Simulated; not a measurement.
# K2HgO8B3Bi, PBE: a self-consistent calculation at fixed positions

Program: an electronic-structure code (development build), plane waves with its own PAW datasets. The cell is a stack of two films. It was generated, and needn't be a real material.

## Input

Lengths are in Å, energies in eV and positions fractional. Keys for the starting density, mixing and convergence are left out.

```yaml
crystal:
  lattice:
    - [7.208278, 0.031992, -0.068173]
    - [1.00749, -4.118943, -0.011648]
    - [-0.080358, 0.003994, 8.245973]
  atoms:
    - { symbol: K, position: [0.404404, 0.661003, 0.390331] }
    - { symbol: K, position: [0.626655, 0.028166, 0.07736] }
    - { symbol: Hg, position: [0.020596, 0.340125, 0.242092] }
    - { symbol: O, position: [0.765093, 0.470777, 0.310175] }
    - { symbol: O, position: [0.271913, 0.199787, 0.170825] }
    - { symbol: B, position: [0.698718, 0.344104, 0.569226] }
    - { symbol: B, position: [0.552491, 0.440146, 0.86054] }
    - { symbol: B, position: [0.884055, 0.788707, 0.61567] }
    - { symbol: Bi, position: [0.204794, 0.136918, 0.722878] }
    - { symbol: O, position: [0.711636, 0.582425, 0.897189] }
    - { symbol: O, position: [0.753701, 0.65655, 0.565359] }
    - { symbol: O, position: [0.395985, 0.373774, 0.951935] }
    - { symbol: O, position: [0.095773, 0.619344, 0.673303] }
    - { symbol: O, position: [0.883205, 0.098571, 0.602788] }
    - { symbol: O, position: [0.523064, 0.351208, 0.709854] }
kpoints:
  mp_grid: { grid: [3, 5, 3], shift: [0.0, 0.5, 0.5] }
magnetization:
  spin_polarized: false
scf:
  occupations: { method: fermi_dirac }
  lower_state_search: "off"
hamiltonian:
  pseudopotentials: { kind: paw }
  xc: pbe
basis:
  ecutwfc: 420
```

## Result

- Free energy: -34289.6686 eV per cell, -2285.9779 eV per atom (its zero depends on the PAW datasets)
- Energy extrapolated to zero smearing: -34289.5949 eV per cell
- Valence electrons: 110
- k-points at the start of the run: 23
- Spin: not polarised

Electrons near each atom are the smooth valence density's integral over a sphere (radii in Å: K 1.40, Hg 1.40, O 0.95, B 1.15, Bi 1.40). The spheres may overlap, only waves up to 11 Å⁻¹ are summed, and the values aren't ionic charges.

| Atom | Electrons |
|---|---|
| K 1 | 7.87 |
| K 2 | 8.06 |
| Hg 3 | 19.10 |
| O 4 | 5.59 |
| O 5 | 5.57 |
| B 6 | 3.56 |
| B 7 | 5.09 |
| B 8 | 5.42 |
| Bi 9 | 12.63 |
| O 10 | 5.71 |
| O 11 | 6.07 |
| O 12 | 5.70 |
| O 13 | 5.74 |
| O 14 | 6.00 |
| O 15 | 5.86 |

Long-wave Fourier components of the smooth valence density, as its integral over the cell times exp(-iG·r), in electrons:

| h k l | d, Å | Re | Im |
|---|---|---|---|
| 0 0 1 | 8.245 | -6.00 | 1.68 |
| 1 0 0 | 7.009 | 5.47 | 0.56 |
| 1 0 -1 | 5.389 | -13.6 | 5.56 |
| 1 0 1 | 5.292 | -9.59 | -12.1 |
| 0 1 0 | 4.123 | -18.2 | -23.0 |
| 0 0 2 | 4.122 | -22.4 | -13.5 |
| 1 1 0 | 3.983 | -12.6 | -15.5 |
| 0 1 -1 | 3.689 | 10.2 | -16.4 |
| 0 1 1 | 3.686 | -3.96 | -3.48 |
| 1 1 -1 | 3.603 | 4.27 | -3.03 |
| 1 0 -2 | 3.582 | -19.3 | 28.6 |
| 1 1 1 | 3.570 | -23.8 | 17.7 |
| 1 0 2 | 3.525 | -20.4 | 3.15 |
| 2 0 0 | 3.504 | -2.89 | -5.38 |

This state isn't known to be the ground state.
